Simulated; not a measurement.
# GeFAg2Se3, a composed functional: a self-consistent calculation at fixed positions

Program: an electronic-structure code (development build), plane waves with its own PAW datasets. The cell is a crystal's, with a point defect. It was generated, and needn't be a real material.

## Input

Lengths are in Å, energies in eV and positions fractional. Keys for the starting density, mixing and convergence are left out.

```yaml
crystal:
  lattice:
    - [-3.528046, 3.35901, 3.912477]
    - [3.469698, -3.533819, 4.016417]
    - [3.464216, 3.471791, -4.066316]
  atoms:
    - { symbol: Ge, position: [0.500396, 0.503922, 0.007787] }
    - { symbol: F, position: [0.990162, 0.99509, 0.99187] }
    - { symbol: Ag, position: [0.700617, 0.201136, 0.490587] }
    - { symbol: Ag, position: [0.303514, 0.810248, 0.515565] }
    - { symbol: Se, position: [0.849268, 0.843834, 0.369839] }
    - { symbol: Se, position: [0.145469, 0.519481, 0.988506] }
    - { symbol: Se, position: [0.538076, 0.157397, 0.005951] }
kpoints:
  mp_grid: { grid: [4, 4, 4], shift: [0.0, 0.0, 0.0] }
magnetization:
  spin_polarized: false
scf:
  occupations: { method: tetrahedron }
  lower_state_search: "off"
hamiltonian:
  pseudopotentials: { kind: paw }
  xc: { exchange: { slater: 0.3, b88: 0.7 }, correlation: vwn5 }
basis:
  ecutwfc: 420
```

## Result

- Free energy: -36749.8348 eV per cell, -5249.9764 eV per atom (its zero depends on the PAW datasets)
- Valence electrons: 107
- k-points at the start of the run: 36
- Spin: not polarised

Electrons near each atom are the smooth valence density's integral over a sphere (radii in Å: Ge 1.40, F 0.96, Ag 1.40, Se 1.40). The spheres may overlap, only waves up to 11 Å⁻¹ are summed, and the values aren't ionic charges.

| Atom | Electrons |
|---|---|
| Ge 1 | 13.44 |
| F 2 | 6.54 |
| Ag 3 | 17.94 |
| Ag 4 | 18.00 |
| Se 5 | 15.15 |
| Se 6 | 15.08 |
| Se 7 | 15.06 |

Long-wave Fourier components of the smooth valence density, as its integral over the cell times exp(-iG·r), in electrons:

| h k l | d, Å | Re | Im |
|---|---|---|---|
| 0 1 -1 | 5.289 | -33.1 | -11.3 |
| 1 0 -1 | 5.257 | -17.0 | -11.1 |
| 0 1 0 | 5.178 | 7.33 | 1.78 |
| 1 0 0 | 5.060 | -12.3 | 4.11 |
| 1 -1 0 | 4.910 | -19.6 | -0.30 |
| 0 0 1 | 4.819 | 4.40 | -9.10 |
| 1 1 -1 | 3.961 | -23.1 | 13.0 |
| 1 -1 -1 | 3.466 | 20.0 | 11.4 |
| 1 -1 1 | 3.412 | 17.7 | -8.06 |
| 1 1 -2 | 3.125 | 40.2 | 24.2 |
| 0 2 -1 | 3.116 | 38.6 | -25.0 |
| 2 0 -1 | 3.051 | 38.0 | -24.1 |
| 1 1 0 | 2.998 | 21.9 | 29.0 |
| 1 -2 1 | 2.908 | 2.76 | -13.9 |

This state isn't known to be the ground state.
